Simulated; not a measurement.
# WMoAl2B2, PBE with spin-orbit coupling: a self-consistent calculation at fixed positions

Program: an electronic-structure code (development build), plane waves with its own PAW datasets. The cell is a crystal's, with a point defect. It was generated, and needn't be a real material.

## Input

Lengths are in Å, energies in eV and positions fractional. Keys for the starting density, mixing and convergence are left out.

```yaml
crystal:
  lattice:
    - [3.214091, -0.019376, 0.10542]
    - [1.649125, -6.626801, -0.010321]
    - [-0.102141, -0.028121, -3.156844]
  atoms:
    - { symbol: W, position: [0.907031, 0.177404, 0.774478] }
    - { symbol: Mo, position: [0.092012, 0.811889, 0.257242] }
    - { symbol: Al, position: [0.292833, 0.399681, 0.251228] }
    - { symbol: Al, position: [0.723212, 0.593829, 0.762327] }
    - { symbol: B, position: [0.455388, 0.066991, 0.259791] }
    - { symbol: B, position: [0.546766, 0.932561, 0.752755] }
kpoints:
  mp_grid: { grid: [6, 3, 6], shift: [0.0, 0.5, 0.0] }
magnetization:
  noncollinear: true
  spin_orbit: true
scf:
  occupations: { method: fermi_dirac, width: 0.0611 }
hamiltonian:
  pseudopotentials: { kind: paw_fr }
  xc: pbe
basis:
  ecutwfc: 420
```

## Result

- Free energy: -16755.1831 eV per cell, -2792.5305 eV per atom (its zero depends on the PAW datasets)
- Energy extrapolated to zero smearing: -16755.1767 eV per cell
- Valence electrons: 40
- k-points at the start of the run: 56
- Spin: spinor wavefunctions, with every site's spin moment under 0.01 μB

Electrons near each atom are the smooth valence density's integral over a sphere (radii in Å: W 1.40, Mo 1.40, Al 1.40, B 1.15). The spheres may overlap, only waves up to 11 Å⁻¹ are summed, and the values aren't ionic charges.

| Atom | Electrons |
|---|---|
| W 1 | 12.88 |
| Mo 2 | 13.08 |
| Al 3 | 2.79 |
| Al 4 | 2.75 |
| B 5 | 3.40 |
| B 6 | 3.38 |

Long-wave Fourier components of the smooth valence density, as its integral over the cell times exp(-iG·r), in electrons:

| h k l | d, Å | Re | Im |
|---|---|---|---|
| 0 1 0 | 6.616 | 11.0 | 0.39 |
| 0 2 0 | 3.308 | -8.42 | -0.45 |
| 0 0 1 | 3.151 | 0.83 | -0.45 |
| 1 1 0 | 3.128 | 9.90 | 0.73 |
| 1 0 0 | 3.109 | 10.1 | -0.12 |
| 0 1 1 | 2.866 | 11.7 | -0.98 |
| 0 1 -1 | 2.824 | -11.0 | -1.43 |
| 1 2 0 | 2.611 | -3.36 | 0.29 |
| 1 -1 0 | 2.579 | -3.31 | -0.38 |
| 0 2 1 | 2.304 | 6.25 | 0.13 |
| 1 0 -1 | 2.292 | 6.84 | 1.01 |
| 1 1 -1 | 2.289 | -5.45 | -0.35 |
| 0 2 -1 | 2.260 | -6.64 | -1.56 |
| 0 3 0 | 2.205 | -8.72 | -1.06 |

This state isn't known to be the ground state.
